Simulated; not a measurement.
# Au5Ba2HoS6, a composed functional: a self-consistent calculation at fixed positions

Program: an electronic-structure code (development build), plane waves with its own PAW datasets. The cell is a known structure type with other elements put in, then strained and with its atoms displaced. It was generated, and needn't be a real material.

## Input

Lengths are in Å, energies in eV and positions fractional. Keys for the starting density, mixing and convergence are left out.

```yaml
crystal:
  lattice:
    - [0.044084, 4.113327, -0.035273]
    - [6.579733, -1.984169, 0.067336]
    - [0.812693, 0.102996, -11.050494]
  atoms:
    - { symbol: Au, position: [0.035043, 0.062727, 0.736626] }
    - { symbol: Au, position: [0.994874, 0.96528, 0.24823] }
    - { symbol: Au, position: [0.997374, 0.993427, 0.005886] }
    - { symbol: Ba, position: [0.287102, 0.517546, 0.287005] }
    - { symbol: Ba, position: [0.74508, 0.499597, 0.7044] }
    - { symbol: Ho, position: [0.494647, 0.016419, 0.485481] }
    - { symbol: S, position: [0.186664, 0.279647, 0.900841] }
    - { symbol: S, position: [0.880378, 0.679062, 0.093989] }
    - { symbol: S, position: [0.14095, 0.259309, 0.543733] }
    - { symbol: S, position: [0.878729, 0.725431, 0.455002] }
    - { symbol: Au, position: [0.357997, 0.709815, 0.948557] }
    - { symbol: Au, position: [0.616156, 0.292401, 0.044696] }
    - { symbol: S, position: [0.425507, 0.814613, 0.746883] }
    - { symbol: S, position: [0.581724, 0.179188, 0.267542] }
kpoints:
  mp_grid: { grid: [5, 3, 2], shift: [0.5, 0.5, 0.0] }
magnetization:
  spin_polarized: false
scf:
  occupations: { method: fermi_dirac }
  lower_state_search: standard
hamiltonian:
  pseudopotentials: { kind: paw }
  xc: { exchange: r2scan, correlation: pbe }
total_charge: 1
basis:
  ecutwfc: 500
```

## Result

- Free energy: -94522.9823 eV per cell, -6751.6416 eV per atom (its zero depends on the PAW datasets)
- Energy extrapolated to zero smearing: -94522.7379 eV per cell
- Valence electrons: 171
- k-points at the start of the run: 16
- Spin: not polarised

Electrons near each atom are the smooth valence density's integral over a sphere (radii in Å: Au 1.40, Ba 1.40, Ho 1.40, S 1.32). The spheres may overlap, only waves up to 11 Å⁻¹ are summed, and the values aren't ionic charges.

| Atom | Electrons |
|---|---|
| Au 1 | 17.88 |
| Au 2 | 17.86 |
| Au 3 | 18.23 |
| Ba 4 | 7.38 |
| Ba 5 | 7.38 |
| Ho 6 | 18.81 |
| S 7 | 5.71 |
| S 8 | 5.58 |
| S 9 | 5.47 |
| S 10 | 5.36 |
| Au 11 | 17.90 |
| Au 12 | 17.82 |
| S 13 | 5.49 |
| S 14 | 5.51 |

Long-wave Fourier components of the smooth valence density, as its integral over the cell times exp(-iG·r), in electrons:

| h k l | d, Å | Re | Im |
|---|---|---|---|
| 0 0 1 | 11.055 | 24.7 | -1.81 |
| 0 1 0 | 6.587 | 43.8 | -3.52 |
| 0 1 1 | 5.829 | -8.60 | 0.37 |
| 0 0 2 | 5.527 | 18.3 | 0.51 |
| 0 1 -1 | 5.502 | -8.64 | 5.53 |
| 0 1 2 | 4.378 | -12.0 | 0.71 |
| 0 1 -2 | 4.104 | 14.2 | -0.54 |
| 1 0 0 | 3.948 | 8.30 | -5.45 |
| 1 -1 0 | 3.903 | 15.6 | -5.84 |
| 1 0 1 | 3.762 | 17.4 | -0.46 |
| 0 0 3 | 3.685 | 20.0 | -3.97 |
| 1 -1 -1 | 3.684 | 24.5 | -0.98 |
| 1 -1 1 | 3.677 | 1.23 | 0.81 |
| 1 0 -1 | 3.676 | 0.77 | -1.79 |

This state isn't known to be the ground state.
